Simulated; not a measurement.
# O, r2SCAN: a self-consistent calculation at fixed positions

Program: an electronic-structure code (development build), plane waves with its own PAW datasets. The system is an isolated atom, molecule or cluster in a periodic box.

## Input

Lengths are in Å, energies in eV and positions fractional. Keys for the starting density, mixing and convergence are left out.

```yaml
crystal:
  lattice:
    - [11.860394, 0.0, 0.0]
    - [0.0, 10.2098, 0.0]
    - [0.0, 0.0, 9.221004]
  atoms:
    - { symbol: O, position: [0.682171, 0.915965, 0.11225] }
kpoints:
  mp_grid: { grid: [1, 1, 1], shift: [0.0, 0.0, 0.0] }
magnetization:
  spin_polarized: false
scf:
  occupations: { method: fermi_dirac }
  lower_state_search: "off"
hamiltonian:
  pseudopotentials: { kind: paw }
  xc: r2scan
basis:
  ecutwfc: 500
```

## Result

- Free energy: -560.6442 eV per cell, -560.6442 eV per atom (its zero depends on the PAW datasets)
- Energy extrapolated to zero smearing: -560.4532 eV per cell
- Valence electrons: 6
- k-points at the start of the run: 1
- Spin: not polarised

Electrons near each atom are the smooth valence density's integral over a sphere (radii in Å: O 0.95). The spheres may overlap, only waves up to 11 Å⁻¹ are summed, and the values aren't ionic charges.

| Atom | Electrons |
|---|---|
| O 1 | 5.02 |

Long-wave Fourier components of the smooth valence density, as its integral over the cell times exp(-iG·r), in electrons:

| h k l | d, Å | Re | Im |
|---|---|---|---|
| 1 0 0 | 11.860 | -2.42 | 5.33 |
| 0 1 0 | 10.210 | 5.01 | 2.92 |
| 0 0 1 | 9.221 | 4.38 | -3.73 |
| 1 1 0 | 7.738 | -4.62 | 3.27 |
| 1 -1 0 | 7.738 | 0.57 | 5.63 |
| 1 0 1 | 7.280 | 1.55 | 5.40 |
| 1 0 -1 | 7.280 | -5.08 | 2.39 |
| 0 1 1 | 6.843 | 5.48 | -0.98 |
| 0 1 -1 | 6.843 | 1.84 | 5.26 |
| 2 0 0 | 5.930 | -3.58 | -4.09 |
| 1 1 1 | 5.927 | -1.34 | 5.27 |
| 1 1 -1 | 5.927 | -5.42 | -0.48 |
| 1 -1 1 | 5.927 | 3.93 | 3.76 |
| 1 -1 -1 | 5.927 | -3.09 | 4.48 |

This state isn't known to be the ground state.
